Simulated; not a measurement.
# Li2Yb2O4, r2SCAN +U: a self-consistent calculation at fixed positions

Program: an electronic-structure code (development build), plane waves with its own PAW datasets. The cell is a known structure type with other elements put in, at an estimated volume. It was generated, and needn't be a real material.

## Input

Lengths are in Å, energies in eV and positions fractional. Keys for the starting density, mixing and convergence are left out.

```yaml
crystal:
  lattice:
    - [0.0, 5.51145244, 0.0]
    - [-3.18204172, 3.67429827, 5.20107042]
    - [0.0, 3.67429827, 5.20107042]
  atoms:
    - { symbol: Li, position: [0.0, 0.0, 0.5] }
    - { symbol: Li, position: [0.5, 0.5, 0.0] }
    - { symbol: Yb, position: [0.0, 0.0, 0.0], spin: 1.0 }
    - { symbol: Yb, position: [0.5, 0.5, 0.5], spin: -1.0 }
    - { symbol: O, position: [0.472, 0.0, 0.792] }
    - { symbol: O, position: [0.972, 0.5, 0.292] }
    - { symbol: O, position: [0.028, 0.5, 0.708] }
    - { symbol: O, position: [0.528, 0.0, 0.208] }
kpoints:
  mp_grid: { grid: [4, 6, 7], shift: [0.0, 0.0, 0.0] }
magnetization:
  spin_polarized: true
scf:
  occupations: { method: fermi_dirac, width: 0.0878 }
hamiltonian:
  pseudopotentials: { kind: paw }
  xc: r2scan
  hubbard:
    projectors: all-electron-ortho-atomic
    sites: [{ species: Yb, l: f, u_eff: 2.83 }]
basis:
  ecutwfc: 500
```

## Result

- Free energy: -30307.5773 eV per cell, -3788.4472 eV per atom (its zero depends on the PAW datasets)
- Energy extrapolated to zero smearing: -30307.5773 eV per cell
- Valence electrons: 78
- k-points at the start of the run: 86
- Spin: collinear
- Total spin moment of the cell: about 0.0 μB

Electrons near each atom are the smooth valence density's integral over a sphere (radii in Å: Li 1.40, Yb 1.40, O 0.95). The spheres may overlap, only waves up to 11 Å⁻¹ are summed, and the values aren't ionic charges. The spin moments are the program's own, from other spheres that don't overlap.

| Atom | Electrons | Spin moment, μB |
|---|---|---|
| Li 1 | 2.64 | 0.00 |
| Li 2 | 2.64 | 0.00 |
| Yb 3 | 22.64 | 0.96 |
| Yb 4 | 22.64 | -0.96 |
| O 5 | 5.81 | -0.01 |
| O 6 | 5.81 | 0.01 |
| O 7 | 5.81 | 0.01 |
| O 8 | 5.81 | -0.01 |

Long-wave Fourier components of the smooth valence density, as its integral over the cell times exp(-iG·r), in electrons:

| h k l | d, Å | Re | Im |
|---|---|---|---|
| 0 1 1 | 5.201 | 42.2 | 0.00 |
| 1 2 1 | 2.714 | 25.6 | 0.00 |
| 1 0 1 | 2.714 | 25.6 | 0.00 |
| 2 1 1 | 2.714 | 25.6 | 0.00 |
| 0 2 2 | 2.600 | 19.0 | 0.00 |
| 1 1 0 | 2.598 | 16.9 | 0.00 |
| 1 -1 0 | 2.598 | 16.9 | 0.00 |
| 2 2 2 | 2.598 | 16.9 | 0.00 |
| 1 1 2 | 2.251 | 43.1 | 0.00 |
| 1 3 2 | 2.251 | 43.1 | 0.00 |
| 2 0 0 | 2.251 | 43.1 | 0.00 |
| 1 0 -1 | 2.066 | 15.8 | 0.00 |
| 1 -2 -1 | 2.066 | 15.8 | 0.00 |
| 2 3 3 | 2.066 | 15.8 | 0.00 |

This state isn't known to be the ground state.
